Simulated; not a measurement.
# Nd2Ge4Si2Li, LDA: a self-consistent calculation at fixed positions

Program: an electronic-structure code (development build), plane waves with its own PAW datasets. The cell is a known structure type with other elements put in, at an estimated volume. It was generated, and needn't be a real material.

## Input

Lengths are in Å, energies in eV and positions fractional. Keys for the starting density, mixing and convergence are left out.

```yaml
crystal:
  lattice:
    - [4.082655, 0.0, 0.0]
    - [2.041328, -10.37226, 0.0]
    - [0.0, 0.0, -4.303419]
  atoms:
    - { symbol: Nd, position: [0.16537, 0.66926, 0.0] }
    - { symbol: Nd, position: [0.83463, 0.33074, 0.0] }
    - { symbol: Ge, position: [0.05651, 0.88698, 0.5] }
    - { symbol: Ge, position: [0.94349, 0.11302, 0.5] }
    - { symbol: Ge, position: [0.4433, 0.1134, 0.0] }
    - { symbol: Ge, position: [0.5567, 0.8866, 0.0] }
    - { symbol: Si, position: [0.28647, 0.42706, 0.5] }
    - { symbol: Si, position: [0.71353, 0.57294, 0.5] }
    - { symbol: Li, position: [0.0, 0.0, 0.0] }
kpoints:
  mp_grid: { grid: [5, 2, 4], shift: [0.0, 0.0, 0.5] }
magnetization:
  spin_polarized: false
scf:
  occupations: { method: methfessel_paxton, width: 0.1331 }
  lower_state_search: "off"
hamiltonian:
  pseudopotentials: { kind: paw }
  xc: lda
basis:
  ecutwfc: 420
```

## Result

- Free energy: -32569.6720 eV per cell, -3618.8524 eV per atom (its zero depends on the PAW datasets)
- Energy extrapolated to zero smearing: -32569.6578 eV per cell
- Valence electrons: 95
- k-points at the start of the run: 12
- Spin: not polarised

Electrons near each atom are the smooth valence density's integral over a sphere (radii in Å: Nd 1.40, Ge 1.40, Si 1.40, Li 1.40). The spheres may overlap, only waves up to 11 Å⁻¹ are summed, and the values aren't ionic charges.

| Atom | Electrons |
|---|---|
| Nd 1 | 11.55 |
| Nd 2 | 11.55 |
| Ge 3 | 13.00 |
| Ge 4 | 13.00 |
| Ge 5 | 13.05 |
| Ge 6 | 13.05 |
| Si 7 | 3.21 |
| Si 8 | 3.21 |
| Li 9 | 3.81 |

Long-wave Fourier components of the smooth valence density, as its integral over the cell times exp(-iG·r), in electrons:

| h k l | d, Å | Re | Im |
|---|---|---|---|
| 0 1 0 | 10.372 | 24.6 | 0.00 |
| 0 2 0 | 5.186 | 1.65 | 0.00 |
| 0 0 1 | 4.303 | 16.6 | 0.00 |
| 1 0 0 | 4.006 | 10.3 | 0.00 |
| 1 1 0 | 4.006 | 10.3 | 0.00 |
| 0 1 1 | 3.975 | -2.78 | 0.00 |
| 0 1 -1 | 3.975 | -2.78 | 0.00 |
| 1 -1 0 | 3.516 | -11.3 | 0.00 |
| 1 2 0 | 3.516 | -11.3 | 0.00 |
| 0 3 0 | 3.457 | -5.56 | 0.00 |
| 0 2 1 | 3.312 | -7.47 | 0.00 |
| 0 2 -1 | 3.312 | -7.47 | 0.00 |
| 1 0 1 | 2.932 | -27.1 | 0.00 |
| 1 0 -1 | 2.932 | -27.1 | 0.00 |

This state isn't known to be the ground state.
